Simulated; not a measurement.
# NiMo2Si2, a composed functional +U: a self-consistent calculation at fixed positions

Program: an electronic-structure code (development build), plane waves with its own PAW datasets. The cell is a known structure type with other elements put in, then strained and with its atoms displaced. It was generated, and needn't be a real material.

## Input

Lengths are in Å, energies in eV and positions fractional. Keys for the starting density, mixing and convergence are left out.

```yaml
crystal:
  lattice:
    - [0.007263, 0.096129, 3.49343]
    - [3.753091, -2.325562, 1.686017]
    - [3.965359, 2.66668, -1.66987]
  atoms:
    - { symbol: Ni, position: [0.004235, 0.003168, 0.941261] }
    - { symbol: Mo, position: [0.530178, 0.68921, 0.686018] }
    - { symbol: Mo, position: [0.492694, 0.278242, 0.325916] }
    - { symbol: Si, position: [0.767844, 0.710117, 0.288513] }
    - { symbol: Si, position: [0.210588, 0.309122, 0.695205] }
kpoints:
  mp_grid: { grid: [6, 5, 4], shift: [0.5, 0.0, 0.0] }
magnetization:
  spin_polarized: false
scf:
  occupations: { method: fermi_dirac }
  lower_state_search: "off"
hamiltonian:
  pseudopotentials: { kind: paw }
  xc:
    exchange: { pbe: { weight: 1.0, kappa: 0.913, mu: 0.1002 } }
    correlation: pbe
  hubbard:
    projectors: all-electron-ortho-atomic
    sites:
      - { species: Mo, l: d, u_eff: 2.22 }
      - { species: Ni, l: d, u_eff: 3.62 }
basis:
  ecutwfc: 420
```

## Result

- Free energy: -16760.3739 eV per cell, -3352.0748 eV per atom (its zero depends on the PAW datasets)
- Energy extrapolated to zero smearing: -16760.3170 eV per cell
- Valence electrons: 54
- k-points at the start of the run: 60
- Spin: not polarised

Electrons near each atom are the smooth valence density's integral over a sphere (radii in Å: Ni 1.38, Mo 1.40, Si 1.40). The spheres may overlap, only waves up to 11 Å⁻¹ are summed, and the values aren't ionic charges.

| Atom | Electrons |
|---|---|
| Ni 1 | 18.18 |
| Mo 2 | 12.81 |
| Mo 3 | 12.76 |
| Si 4 | 4.21 |
| Si 5 | 4.57 |

Eigenvalues of the Hubbard occupation matrices (for one spin):

- Ni 1 3d: 0.86 0.88 0.90 0.91 0.94
- Mo 2 4d: 0.46 0.51 0.54 0.60 0.66
- Mo 3 4d: 0.46 0.52 0.53 0.61 0.64

Long-wave Fourier components of the smooth valence density, as its integral over the cell times exp(-iG·r), in electrons:

| h k l | d, Å | Re | Im |
|---|---|---|---|
| 0 0 1 | 4.413 | 4.41 | 5.96 |
| 0 1 0 | 4.073 | 8.61 | -0.82 |
| 0 1 1 | 3.848 | 3.56 | 4.19 |
| 1 1 0 | 3.179 | 14.1 | -0.63 |
| 1 0 -1 | 3.177 | 19.1 | -5.78 |
| 1 0 0 | 2.950 | -1.00 | 0.73 |
| 1 1 -1 | 2.804 | -0.73 | -6.33 |
| 0 1 -1 | 2.534 | 22.9 | -2.89 |
| 1 1 1 | 2.401 | 21.3 | 3.71 |
| 0 1 2 | 2.374 | 19.2 | 8.17 |
| 1 0 -2 | 2.319 | 14.6 | -8.12 |
| 1 -1 -1 | 2.285 | 18.0 | -5.26 |
| 1 2 0 | 2.216 | 20.8 | 0.43 |
| 0 2 1 | 2.213 | 19.0 | 5.07 |

This state isn't known to be the ground state.
